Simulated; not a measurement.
# GdRu3B2, r2SCAN +U: a self-consistent calculation at fixed positions

Program: an electronic-structure code (development build), plane waves with its own PAW datasets. The cell is a known structure type with other elements put in, at an estimated volume. It was generated, and needn't be a real material.

## Input

Lengths are in Å, energies in eV and positions fractional. Keys for the starting density, mixing and convergence are left out.

```yaml
crystal:
  lattice:
    - [5.56865181, 0.0, 0.0]
    - [-2.78432541, 4.82259894, 0.0]
    - [0.0, 0.0, 3.01008236]
  atoms:
    - { symbol: Gd, position: [0.0, 0.0, 0.0] }
    - { symbol: Ru, position: [0.5, 0.0, 0.5] }
    - { symbol: Ru, position: [0.5, 0.5, 0.5] }
    - { symbol: Ru, position: [0.0, 0.5, 0.5] }
    - { symbol: B, position: [0.3333, 0.6667, 0.0] }
    - { symbol: B, position: [0.6666, 0.3333, 0.0] }
kpoints:
  mp_grid: { grid: [4, 4, 6], shift: [0.0, 0.0, 0.5] }
magnetization:
  spin_polarized: true
scf:
  occupations: { method: fermi_dirac }
hamiltonian:
  pseudopotentials: { kind: paw }
  xc: r2scan
  hubbard:
    projectors: all-electron-ortho-atomic
    sites:
      - { species: Gd, l: f, u_eff: 4.1 }
      - { species: Ru, l: d, u_eff: 1.06 }
basis:
  ecutwfc: 500
```

## Result

- Free energy: -27331.1530 eV per cell, -4555.1922 eV per atom (its zero depends on the PAW datasets)
- Energy extrapolated to zero smearing: -27331.0948 eV per cell
- Valence electrons: 72
- k-points at the start of the run: 21
- Spin: collinear
- Total spin moment of the cell: about 5.8 μB

Electrons near each atom are the smooth valence density's integral over a sphere (radii in Å: Gd 1.40, Ru 1.40, B 1.15). The spheres may overlap, only waves up to 11 Å⁻¹ are summed, and the values aren't ionic charges. The spin moments are the program's own, from other spheres that don't overlap.

| Atom | Electrons | Spin moment, μB |
|---|---|---|
| Gd 1 | 15.77 | 7.22 |
| Ru 2 | 15.49 | -0.48 |
| Ru 3 | 15.49 | -0.48 |
| Ru 4 | 15.49 | -0.48 |
| B 5 | 3.10 | 0.02 |
| B 6 | 3.10 | 0.02 |

Long-wave Fourier components of the smooth valence density, as its integral over the cell times exp(-iG·r), in electrons:

| h k l | d, Å | Re | Im |
|---|---|---|---|
| 0 1 0 | 4.823 | -1.17 | 0.00 |
| 1 0 0 | 4.823 | -1.17 | 0.00 |
| 1 -1 0 | 4.823 | -1.17 | 0.00 |
| 0 0 1 | 3.010 | -15.9 | 0.00 |
| 1 1 0 | 2.784 | 2.90 | 0.00 |
| 1 -2 0 | 2.784 | 2.90 | 0.00 |
| 2 -1 0 | 2.784 | 2.90 | 0.00 |
| 0 1 1 | 2.554 | 16.0 | 0.00 |
| 0 1 -1 | 2.554 | 16.0 | 0.00 |
| 1 0 1 | 2.554 | 16.0 | 0.00 |
| 1 0 -1 | 2.554 | 16.0 | 0.00 |
| 1 -1 1 | 2.554 | 16.0 | 0.00 |
| 1 -1 -1 | 2.554 | 16.0 | 0.00 |
| 0 2 0 | 2.411 | 30.1 | 0.00 |

This state isn't known to be the ground state.
